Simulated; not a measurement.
# Cd6Cl6P2, r2SCAN: a self-consistent calculation at fixed positions

Program: an electronic-structure code (development build), plane waves with its own PAW datasets. The cell is a crystal's, with a point defect. It was generated, and needn't be a real material. It carries a charge of -1 e.

## Input

Lengths are in Å, energies in eV and positions fractional. Keys for the starting density, mixing and convergence are left out.

```yaml
crystal:
  lattice:
    - [3.866114, 6.723422, -0.010815]
    - [-3.781368, 6.674494, -0.002865]
    - [-0.007429, -0.00738, 7.186511]
  atoms:
    - { symbol: Cd, position: [0.98754, 0.978203, 0.504762] }
    - { symbol: Cd, position: [0.502761, 0.495511, 0.002109] }
    - { symbol: Cd, position: [0.024072, 0.491442, 0.001315] }
    - { symbol: Cl, position: [0.504043, 0.996084, 0.006266] }
    - { symbol: Cd, position: [0.326532, 0.339595, 0.505347] }
    - { symbol: Cd, position: [0.672599, 0.66324, 0.49366] }
    - { symbol: P, position: [0.321352, 0.35804, 0.837765] }
    - { symbol: P, position: [0.656768, 0.657457, 0.165887] }
    - { symbol: Cl, position: [0.168112, 0.171389, 0.334121] }
    - { symbol: Cl, position: [0.684006, 0.137695, 0.362217] }
    - { symbol: Cl, position: [0.14848, 0.665461, 0.318415] }
    - { symbol: Cl, position: [0.830081, 0.866698, 0.668917] }
    - { symbol: Cd, position: [0.321366, 0.827475, 0.679136] }
    - { symbol: Cl, position: [0.838375, 0.341651, 0.648457] }
kpoints:
  mp_grid: { grid: [3, 3, 3], shift: [0.0, 0.0, 0.5] }
magnetization:
  spin_polarized: false
scf:
  occupations: { method: fermi_dirac }
  lower_state_search: "off"
hamiltonian:
  pseudopotentials: { kind: paw }
  xc: r2scan
total_charge: -1
basis:
  ecutwfc: 500
```

## Result

- Free energy: -57627.6287 eV per cell, -4116.2592 eV per atom (its zero depends on the PAW datasets)
- Energy extrapolated to zero smearing: -57627.5827 eV per cell
- Valence electrons: 173
- k-points at the start of the run: 14
- Spin: not polarised

Electrons near each atom are the smooth valence density's integral over a sphere (radii in Å: Cd 1.40, Cl 1.28, P 1.39). The spheres may overlap, only waves up to 11 Å⁻¹ are summed, and the values aren't ionic charges.

| Atom | Electrons |
|---|---|
| Cd 1 | 19.20 |
| Cd 2 | 18.79 |
| Cd 3 | 18.73 |
| Cl 4 | 6.13 |
| Cd 5 | 18.76 |
| Cd 6 | 18.89 |
| P 7 | 4.67 |
| P 8 | 4.50 |
| Cl 9 | 6.25 |
| Cl 10 | 6.37 |
| Cl 11 | 6.30 |
| Cl 12 | 6.42 |
| Cd 13 | 18.79 |
| Cl 14 | 6.30 |

Long-wave Fourier components of the smooth valence density, as the integral over the cell of the density times exp(-iG·r), in electrons:

| h k l | d, Å | Re | Im |
|---|---|---|---|
| 0 0 1 | 7.186 | -32.2 | 11.1 |
| 1 1 0 | 6.699 | 3.00 | -2.60 |
| 1 0 0 | 6.678 | -6.76 | -11.6 |
| 0 1 0 | 6.605 | -22.9 | 12.3 |
| 1 1 -1 | 4.905 | -21.4 | -7.11 |
| 1 0 -1 | 4.899 | -17.5 | 3.21 |
| 1 1 1 | 4.895 | -2.70 | 10.4 |
| 1 0 1 | 4.885 | -1.78 | -5.45 |
| 0 1 1 | 4.865 | -45.8 | -0.33 |
| 0 1 -1 | 4.861 | -24.4 | -12.2 |
| 2 1 0 | 3.878 | 5.20 | 7.53 |
| 1 2 0 | 3.835 | 47.4 | 9.00 |
| 1 -1 0 | 3.824 | 27.0 | 4.12 |
| 0 0 2 | 3.593 | 57.6 | -9.84 |

This state isn't known to be the ground state.
